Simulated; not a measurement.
# Si2O6V2, a composed functional: a self-consistent calculation at fixed positions

Program: an electronic-structure code (development build), plane waves with its own PAW datasets. The cell is a known structure type with other elements put in, at an estimated volume. It was generated, and needn't be a real material.

## Input

Lengths are in Å, energies in eV and positions fractional. Keys for the starting density, mixing and convergence are left out.

```yaml
crystal:
  lattice:
    - [2.472381, 4.282285, 0.0]
    - [-2.472381, 4.282285, 0.0]
    - [0.0, -2.854857, 5.161378]
  atoms:
    - { symbol: Si, position: [0.25, 0.25, 0.75] }
    - { symbol: Si, position: [0.75, 0.75, 0.25] }
    - { symbol: O, position: [0.95, 0.25, 0.75] }
    - { symbol: O, position: [0.55, 0.95, 0.75] }
    - { symbol: O, position: [0.25, 0.55, 0.75] }
    - { symbol: O, position: [0.05, 0.75, 0.25] }
    - { symbol: O, position: [0.45, 0.05, 0.25] }
    - { symbol: O, position: [0.75, 0.45, 0.25] }
    - { symbol: V, position: [0.0, 0.0, 0.0] }
    - { symbol: V, position: [0.5, 0.5, 0.5] }
kpoints:
  mp_grid: { grid: [4, 4, 4], shift: [0.0, 0.0, 0.0] }
magnetization:
  spin_polarized: false
scf:
  occupations: { method: cold, width: 0.0602 }
  lower_state_search: "off"
hamiltonian:
  pseudopotentials: { kind: paw }
  xc: { exchange: r2scan, correlation: pbe }
basis:
  ecutwfc: 500
```

## Result

- Free energy: -10525.2769 eV per cell, -1052.5277 eV per atom (its zero depends on the PAW datasets)
- Energy extrapolated to zero smearing: -10525.2765 eV per cell
- Valence electrons: 70
- k-points at the start of the run: 13
- Spin: not polarised

Electrons near each atom are the smooth valence density's integral over a sphere (radii in Å: Si 1.40, O 0.95, V 1.40). The spheres may overlap, only waves up to 11 Å⁻¹ are summed, and the values aren't ionic charges.

| Atom | Electrons |
|---|---|
| Si 1 | 8.28 |
| Si 2 | 8.28 |
| O 3 | 5.98 |
| O 4 | 5.98 |
| O 5 | 5.98 |
| O 6 | 5.98 |
| O 7 | 5.98 |
| O 8 | 5.98 |
| V 9 | 12.13 |
| V 10 | 12.13 |

Long-wave Fourier components of the smooth valence density, as its integral over the cell times exp(-iG·r), in electrons:

| h k l | d, Å | Re | Im |
|---|---|---|---|
| 0 1 -1 | 3.747 | 12.1 | 0.00 |
| 1 0 -1 | 3.747 | 12.1 | 0.00 |
| 1 1 0 | 3.747 | 12.1 | 0.00 |
| 0 1 1 | 2.872 | 21.4 | 0.00 |
| 1 0 1 | 2.872 | 21.4 | 0.00 |
| 1 1 -2 | 2.872 | 21.4 | 0.00 |
| 0 0 2 | 2.581 | -10.9 | 0.00 |
| 1 -1 0 | 2.472 | 3.70 | 0.00 |
| 1 2 -1 | 2.472 | 3.70 | 0.00 |
| 2 1 -1 | 2.472 | 3.70 | 0.00 |
| 1 2 -2 | 2.230 | 17.5 | 0.00 |
| 1 -1 1 | 2.230 | -17.5 | 0.00 |
| 1 -1 -1 | 2.230 | 17.5 | 0.00 |
| 2 1 -2 | 2.230 | -17.5 | 0.00 |

This state isn't known to be the ground state.
